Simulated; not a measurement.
# F20K8Sb4, a composed functional: a self-consistent calculation at fixed positions

Program: an electronic-structure code (development build), plane waves with its own PAW datasets. The cell is strained, with displaced atoms. It was generated, and needn't be a real material.

## Input

Lengths are in Å, energies in eV and positions fractional. Keys for the starting density, mixing and convergence are left out.

```yaml
crystal:
  lattice:
    - [8.928519, 6.659169, 0.401421]
    - [3.033513, -6.737742, -0.054682]
    - [-0.180228, -0.134252, -6.334524]
  atoms:
    - { symbol: F, position: [0.158862, 0.936271, 0.015065] }
    - { symbol: F, position: [0.651856, 0.44508, 0.023304] }
    - { symbol: F, position: [0.337947, 0.56315, 0.535086] }
    - { symbol: F, position: [0.83395, 0.060404, 0.543768] }
    - { symbol: F, position: [0.057062, 0.291227, 0.984354] }
    - { symbol: F, position: [0.55634, 0.769583, 0.966828] }
    - { symbol: F, position: [0.440461, 0.22841, 0.447852] }
    - { symbol: F, position: [0.960914, 0.730652, 0.481209] }
    - { symbol: F, position: [0.332163, 0.571874, 0.975974] }
    - { symbol: F, position: [0.837611, 0.052504, 0.962915] }
    - { symbol: F, position: [0.16324, 0.950147, 0.457226] }
    - { symbol: F, position: [0.670952, 0.441219, 0.481558] }
    - { symbol: F, position: [0.447406, 0.217797, 0.040443] }
    - { symbol: F, position: [0.94832, 0.701278, 0.01838] }
    - { symbol: F, position: [0.056865, 0.282968, 0.51975] }
    - { symbol: F, position: [0.558614, 0.766738, 0.517536] }
    - { symbol: K, position: [0.277296, 0.112437, 0.729455] }
    - { symbol: K, position: [0.783813, 0.639312, 0.784204] }
    - { symbol: K, position: [0.21102, 0.367549, 0.243836] }
    - { symbol: K, position: [0.706353, 0.869649, 0.247963] }
    - { symbol: K, position: [0.120359, 0.619393, 0.733901] }
    - { symbol: K, position: [0.626737, 0.122769, 0.743902] }
    - { symbol: K, position: [0.374435, 0.887999, 0.257755] }
    - { symbol: K, position: [0.881629, 0.374436, 0.257843] }
    - { symbol: Sb, position: [0.451227, 0.642195, 0.74587] }
    - { symbol: Sb, position: [0.958457, 0.128639, 0.756298] }
    - { symbol: Sb, position: [0.033669, 0.863122, 0.272533] }
    - { symbol: Sb, position: [0.55315, 0.374296, 0.251282] }
    - { symbol: F, position: [0.365281, 0.848871, 0.741914] }
    - { symbol: F, position: [0.89063, 0.369718, 0.750846] }
    - { symbol: F, position: [0.115001, 0.633385, 0.256407] }
    - { symbol: F, position: [0.616858, 0.14772, 0.261129] }
kpoints:
  mp_grid: { grid: [2, 3, 3], shift: [0.0, 0.0, 0.0] }
magnetization:
  spin_polarized: false
scf:
  occupations: { method: fermi_dirac }
  lower_state_search: "off"
hamiltonian:
  pseudopotentials: { kind: paw }
  xc:
    exchange: { pbe: { weight: 1.0, kappa: 0.722, mu: 0.2617 } }
    correlation: pbe
basis:
  ecutwfc: 420
```

## Result

- Free energy: -54696.0445 eV per cell, -1709.2514 eV per atom (its zero depends on the PAW datasets)
- Energy extrapolated to zero smearing: -54696.0445 eV per cell
- Valence electrons: 272
- k-points at the start of the run: 10
- Spin: not polarised

Electrons near each atom are the smooth valence density's integral over a sphere (radii in Å: F 0.96, K 1.40, Sb 1.40). The spheres may overlap, only waves up to 11 Å⁻¹ are summed, and the values aren't ionic charges.

| Atom | Electrons |
|---|---|
| F 1 | 6.70 |
| F 2 | 6.81 |
| F 3 | 6.86 |
| F 4 | 6.81 |
| F 5 | 6.77 |
| F 6 | 6.81 |
| F 7 | 6.77 |
| F 8 | 6.86 |
| F 9 | 6.75 |
| F 10 | 6.77 |
| F 11 | 6.86 |
| F 12 | 6.80 |
| F 13 | 6.78 |
| F 14 | 6.75 |
| F 15 | 6.73 |
| F 16 | 6.75 |
| K 17 | 7.95 |
| K 18 | 7.95 |
| K 19 | 7.95 |
| K 20 | 7.93 |
| K 21 | 7.84 |
| K 22 | 7.81 |
| K 23 | 7.82 |
| K 24 | 7.82 |
| Sb 25 | 14.14 |
| Sb 26 | 13.73 |
| Sb 27 | 14.10 |
| Sb 28 | 14.10 |
| F 29 | 6.76 |
| F 30 | 6.72 |
| F 31 | 6.72 |
| F 32 | 6.77 |

Long-wave Fourier components of the smooth valence density, as the integral over the cell of the density times exp(-iG·r), in electrons:

| h k l | d, Å | Re | Im |
|---|---|---|---|
| 1 0 0 | 10.855 | 2.42 | -0.85 |
| 0 1 0 | 7.215 | -1.66 | 2.74 |
| 1 -1 0 | 6.713 | 0.28 | 0.15 |
| 0 0 1 | 6.322 | -2.88 | -0.27 |
| 1 0 -1 | 5.637 | -0.45 | 0.34 |
| 1 1 0 | 5.488 | 32.7 | -1.45 |
| 2 0 0 | 5.428 | 35.2 | -3.58 |
| 1 0 1 | 5.305 | -0.51 | 5.52 |
| 2 -1 0 | 4.871 | -1.06 | 2.61 |
| 0 1 -1 | 4.756 | 1.75 | -0.74 |
| 0 1 1 | 4.754 | -7.53 | 1.96 |
| 1 -1 -1 | 4.704 | 41.2 | 1.89 |
| 1 -1 1 | 4.507 | -38.3 | 0.49 |
| 2 0 -1 | 4.268 | 35.2 | 5.51 |

This state isn't known to be the ground state.
